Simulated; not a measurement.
# IrF6Ba, r2SCAN with spin-orbit coupling: a self-consistent calculation at fixed positions

Program: an electronic-structure code (development build), plane waves with its own PAW datasets. The cell is strained, with displaced atoms. It was generated, and needn't be a real material.

## Input

Lengths are in Å, energies in eV and positions fractional. Keys for the starting density, mixing and convergence are left out.

```yaml
crystal:
  lattice:
    - [3.674589, 2.018702, 2.365365]
    - [-3.841815, 2.089939, 2.557468]
    - [-0.021919, -4.234451, 2.572084]
  atoms:
    - { symbol: Ir, position: [0.997406, 0.999531, 0.999091], spin: 1, spin_axis: [0.76334, 0.41936, 0.49137] }
    - { symbol: F, position: [0.234469, 0.320221, 0.937525] }
    - { symbol: F, position: [0.933288, 0.237219, 0.329343] }
    - { symbol: F, position: [0.32244, 0.92738, 0.242932] }
    - { symbol: F, position: [0.760406, 0.67264, 0.068245] }
    - { symbol: F, position: [0.075898, 0.760053, 0.667068] }
    - { symbol: F, position: [0.682975, 0.058247, 0.767468] }
    - { symbol: Ba, position: [0.493859, 0.493953, 0.49852] }
kpoints:
  mp_grid: { grid: [4, 4, 4], shift: [0.0, 0.0, 0.0] }
magnetization:
  noncollinear: true
  spin_orbit: true
scf:
  occupations: { method: fermi_dirac }
hamiltonian:
  pseudopotentials: { kind: paw_fr }
  xc: r2scan
basis:
  ecutwfc: 500
```

## Result

- Free energy: -22737.6572 eV per cell, -2842.2071 eV per atom (its zero depends on the PAW datasets)
- Energy extrapolated to zero smearing: -22737.6361 eV per cell
- Valence electrons: 69
- k-points at the start of the run: 64
- Spin: spinor wavefunctions
- Total spin moment of the cell: about (0.6, 0.3, 0.5) μB

Electrons near each atom are the smooth valence density's integral over a sphere (radii in Å: Ir 1.40, F 0.96, Ba 1.40). The spheres may overlap, only waves up to 11 Å⁻¹ are summed, and the values aren't ionic charges. The spin moments are the program's own, under a smooth weight round each atom that overlaps its neighbours', so an atom can show some of a neighbour's spin and they needn't add up to the total.

| Atom | Electrons | Spin moment (x, y, z), μB |
|---|---|---|
| Ir 1 | 16.37 | 0.37, 0.19, 0.29 |
| F 2 | 6.77 | 0.07, 0.04, 0.05 |
| F 3 | 6.72 | 0.01, 0.00, 0.01 |
| F 4 | 6.73 | 0.07, 0.03, 0.05 |
| F 5 | 6.75 | 0.06, 0.04, 0.04 |
| F 6 | 6.71 | 0.00, 0.00, 0.01 |
| F 7 | 6.77 | 0.09, 0.04, 0.06 |
| Ba 8 | 7.28 | 0.00, 0.00, 0.00 |

Long-wave Fourier components of the smooth valence density, as its integral over the cell times exp(-iG·r), in electrons:

| h k l | d, Å | Re | Im |
|---|---|---|---|
| 0 1 0 | 4.975 | 14.1 | 0.25 |
| 0 0 1 | 4.899 | 13.5 | -0.33 |
| 1 0 0 | 4.718 | 14.2 | -0.26 |
| 1 -1 0 | 3.754 | 13.1 | 0.80 |
| 0 1 -1 | 3.691 | 13.0 | -0.58 |
| 1 0 -1 | 3.627 | 12.5 | 0.67 |
| 0 1 1 | 3.319 | 8.90 | 0.13 |
| 1 0 1 | 3.208 | 8.18 | 0.95 |
| 1 1 0 | 3.167 | 8.78 | -0.05 |
| 1 -1 -1 | 3.005 | 16.6 | 0.37 |
| 1 -1 1 | 2.955 | 15.5 | 0.47 |
| 1 1 -1 | 2.862 | 14.7 | -0.06 |
| 1 1 1 | 2.495 | -23.6 | -0.06 |
| 0 2 0 | 2.487 | 1.37 | 0.38 |

This state isn't known to be the ground state.
